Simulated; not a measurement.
# Zr2Cr4, r2SCAN: a self-consistent calculation at fixed positions

Program: an electronic-structure code (development build), plane waves with its own PAW datasets. The cell is strained, with displaced atoms. It was generated, and needn't be a real material.

## Input

Lengths are in Å, energies in eV and positions fractional. Keys for the starting density, mixing and convergence are left out.

```yaml
crystal:
  lattice:
    - [0.034788, 3.554092, 3.510681]
    - [3.602049, -0.039143, 3.584613]
    - [3.641637, 3.667612, -0.078731]
  atoms:
    - { symbol: Zr, position: [0.01824, 0.959939, 0.019453] }
    - { symbol: Zr, position: [0.261846, 0.231472, 0.243491] }
    - { symbol: Cr, position: [0.64729, 0.554001, 0.650685] }
    - { symbol: Cr, position: [0.157624, 0.645887, 0.62987] }
    - { symbol: Cr, position: [0.655241, 0.63943, 0.105033] }
    - { symbol: Cr, position: [0.651796, 0.13741, 0.625854] }
kpoints:
  mp_grid: { grid: [5, 4, 4], shift: [0.0, 0.0, 0.5] }
magnetization:
  spin_polarized: false
scf:
  occupations: { method: fermi_dirac }
  lower_state_search: "off"
hamiltonian:
  pseudopotentials: { kind: paw }
  xc: r2scan
basis:
  ecutwfc: 500
```

## Result

- Free energy: -21918.8387 eV per cell, -3653.1398 eV per atom (its zero depends on the PAW datasets)
- Energy extrapolated to zero smearing: -21918.7488 eV per cell
- Valence electrons: 80
- k-points at the start of the run: 40
- Spin: not polarised

Electrons near each atom are the smooth valence density's integral over a sphere (radii in Å: Zr 1.40, Cr 1.40). The spheres may overlap, only waves up to 11 Å⁻¹ are summed, and the values aren't ionic charges.

| Atom | Electrons |
|---|---|
| Zr 1 | 10.11 |
| Zr 2 | 10.13 |
| Cr 3 | 13.85 |
| Cr 4 | 13.74 |
| Cr 5 | 13.64 |
| Cr 6 | 13.80 |

Long-wave Fourier components of the smooth valence density, as the integral over the cell of the density times exp(-iG·r), in electrons:

| h k l | d, Å | Re | Im |
|---|---|---|---|
| 0 0 1 | 4.254 | -4.89 | 9.35 |
| 0 1 0 | 4.193 | -8.55 | 6.73 |
| 1 1 1 | 4.132 | -14.9 | 0.32 |
| 1 0 0 | 4.080 | -5.95 | 9.03 |
| 1 0 1 | 3.627 | -2.04 | -1.14 |
| 0 1 1 | 3.604 | 1.81 | 0.33 |
| 1 1 0 | 3.585 | 6.27 | 0.67 |
| 0 1 -1 | 2.605 | 8.12 | 8.60 |
| 1 1 2 | 2.583 | 8.68 | -5.00 |
| 1 0 -1 | 2.542 | 9.88 | 2.36 |
| 1 2 1 | 2.541 | 9.73 | -5.71 |
| 1 -1 0 | 2.531 | 7.65 | -6.60 |
| 2 1 1 | 2.498 | 9.24 | -2.21 |
| 1 0 2 | 2.223 | 15.0 | 10.8 |

This state isn't known to be the ground state. Spin polarisation was switched off, and a magnetic state may lie much lower.
